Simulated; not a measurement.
# Ga4Al8H4, a composed functional: a self-consistent calculation at fixed positions

Program: an electronic-structure code (development build), plane waves with its own PAW datasets. The cell is a known structure type with other elements put in, at an estimated volume. It was generated, and needn't be a real material.

## Input

Lengths are in Å, energies in eV and positions fractional. Keys for the starting density, mixing and convergence are left out.

```yaml
crystal:
  lattice:
    - [5.522374, 0.0, 0.0]
    - [2.761187, -5.311841, 0.0]
    - [0.540778, 0.0, -8.796292]
  atoms:
    - { symbol: Ga, position: [0.32971, 0.73732, 0.42199] }
    - { symbol: Ga, position: [0.93297, 0.73732, 0.07801] }
    - { symbol: Ga, position: [0.67029, 0.26268, 0.57801] }
    - { symbol: Ga, position: [0.06703, 0.26268, 0.92199] }
    - { symbol: Al, position: [0.96452, 0.77844, 0.41871] }
    - { symbol: Al, position: [0.25704, 0.77844, 0.08129] }
    - { symbol: Al, position: [0.03548, 0.22156, 0.58129] }
    - { symbol: Al, position: [0.74296, 0.22156, 0.91871] }
    - { symbol: Al, position: [0.43754, 0.63738, 0.643] }
    - { symbol: Al, position: [0.92508, 0.63738, 0.857] }
    - { symbol: Al, position: [0.56246, 0.36262, 0.357] }
    - { symbol: Al, position: [0.07492, 0.36262, 0.143] }
    - { symbol: H, position: [0.418, 0.88, 0.367] }
    - { symbol: H, position: [0.702, 0.88, 0.133] }
    - { symbol: H, position: [0.582, 0.12, 0.633] }
    - { symbol: H, position: [0.298, 0.12, 0.867] }
kpoints:
  mp_grid: { grid: [4, 4, 2], shift: [0.0, 0.0, 0.5] }
magnetization:
  spin_polarized: false
scf:
  occupations: { method: gaussian, width: 0.1664 }
  lower_state_search: "off"
hamiltonian:
  pseudopotentials: { kind: paw }
  xc: { exchange: r2scan, correlation: pbesol }
basis:
  ecutwfc: 500
```

## Result

- Free energy: -19553.3717 eV per cell, -1222.0857 eV per atom (its zero depends on the PAW datasets)
- Energy extrapolated to zero smearing: -19553.3275 eV per cell
- Valence electrons: 80
- k-points at the start of the run: 10
- Spin: not polarised

Electrons near each atom are the smooth valence density's integral over a sphere (radii in Å: Ga 1.40, Al 1.40, H 0.66). The spheres may overlap, only waves up to 11 Å⁻¹ are summed, and the values aren't ionic charges.

| Atom | Electrons |
|---|---|
| Ga 1 | 13.59 |
| Ga 2 | 13.59 |
| Ga 3 | 13.59 |
| Ga 4 | 13.59 |
| Al 5 | 2.31 |
| Al 6 | 2.31 |
| Al 7 | 2.31 |
| Al 8 | 2.31 |
| Al 9 | 2.53 |
| Al 10 | 2.53 |
| Al 11 | 2.53 |
| Al 12 | 2.53 |
| H 13 | 0.90 |
| H 14 | 0.90 |
| H 15 | 0.90 |
| H 16 | 0.90 |

Long-wave Fourier components of the smooth valence density, as its integral over the cell times exp(-iG·r), in electrons:

| h k l | d, Å | Re | Im |
|---|---|---|---|
| 0 1 0 | 5.312 | -4.53 | 0.00 |
| 1 0 0 | 4.893 | 10.5 | 0.00 |
| 1 1 0 | 4.893 | 10.5 | 0.00 |
| 0 1 1 | 4.547 | 21.6 | 0.00 |
| 0 1 -1 | 4.547 | -21.6 | 0.00 |
| 0 0 2 | 4.398 | 25.5 | 0.00 |
| 1 0 1 | 4.378 | 22.6 | 0.00 |
| 1 1 1 | 4.378 | -22.6 | 0.00 |
| 1 0 -1 | 4.180 | 32.8 | 0.00 |
| 1 1 -1 | 4.180 | -32.8 | 0.00 |
| 0 1 2 | 3.388 | -1.34 | 0.00 |
| 0 1 -2 | 3.388 | -1.34 | 0.00 |
| 1 0 2 | 3.363 | 26.1 | 0.00 |
| 1 1 2 | 3.363 | 26.1 | 0.00 |

This state isn't known to be the ground state.
